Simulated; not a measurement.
# RbVF4, HSE06: a self-consistent calculation at fixed positions

Program: an electronic-structure code (development build), plane waves with its own PAW datasets. The cell is a known structure type with other elements put in, at an estimated volume. It was generated, and needn't be a real material.

## Input

Lengths are in Å, energies in eV and positions fractional. Keys for the starting density, mixing and convergence are left out.

```yaml
crystal:
  lattice:
    - [3.69815117, 0.0, 0.0]
    - [0.0, 3.69815117, 0.0]
    - [0.0, 0.0, 6.37427236]
  atoms:
    - { symbol: Rb, position: [0.5, 0.5, 0.5] }
    - { symbol: V, position: [0.0, 0.0, 0.0], spin: 2.0 }
    - { symbol: F, position: [0.5, 0.0, 0.0] }
    - { symbol: F, position: [0.0, 0.5, 0.0] }
    - { symbol: F, position: [0.0, 0.0, 0.277] }
    - { symbol: F, position: [0.0, 0.0, 0.723] }
kpoints:
  mp_grid: { grid: [5, 5, 3], shift: [0, 0, 0] }
magnetization:
  spin_polarized: true
scf:
  occupations: { method: fermi_dirac }
hamiltonian:
  pseudopotentials: { kind: paw }
  xc: hse06
basis:
  ecutwfc: 420
```

## Result

- Free energy: -9420.4112 eV per cell, -1570.0685 eV per atom (its zero depends on the PAW datasets)
- Energy extrapolated to zero smearing: -9420.4112 eV per cell
- Valence electrons: 50
- k-points at the start of the run: 12
- Spin: collinear
- Total spin moment of the cell: about 2.0 μB

Electrons near each atom are the smooth valence density's integral over a sphere (radii in Å: Rb 1.40, V 1.40, F 0.96). The spheres may overlap, only waves up to 11 Å⁻¹ are summed, and the values aren't ionic charges. The spin moments are the program's own, from other spheres that don't overlap.

| Atom | Electrons | Spin moment, μB |
|---|---|---|
| Rb 1 | 7.45 | 0.00 |
| V 2 | 14.40 | 1.41 |
| F 3 | 6.88 | 0.03 |
| F 4 | 6.88 | 0.03 |
| F 5 | 6.83 | 0.01 |
| F 6 | 6.83 | 0.01 |

Long-wave Fourier components of the smooth valence density, as its integral over the cell times exp(-iG·r), in electrons:

| h k l | d, Å | Re | Im |
|---|---|---|---|
| 0 0 1 | 6.374 | 15.2 | 0.00 |
| 0 1 0 | 3.698 | 16.2 | 0.00 |
| 1 0 0 | 3.698 | 16.2 | 0.00 |
| 0 1 1 | 3.199 | 11.1 | 0.00 |
| 0 1 -1 | 3.199 | 11.1 | 0.00 |
| 1 0 1 | 3.199 | 11.1 | 0.00 |
| 1 0 -1 | 3.199 | 11.1 | 0.00 |
| 0 0 2 | 3.187 | 13.7 | 0.00 |
| 1 1 0 | 2.615 | 11.0 | 0.00 |
| 1 -1 0 | 2.615 | 10.8 | 0.00 |
| 1 1 1 | 2.419 | -7.19 | 0.00 |
| 1 1 -1 | 2.419 | -7.19 | 0.00 |
| 1 -1 1 | 2.419 | -7.31 | 0.00 |
| 1 -1 -1 | 2.419 | -7.31 | 0.00 |

This state isn't known to be the ground state. A hybrid can settle in a wrong state on a partly filled d or f shell, so these values are doubtful.
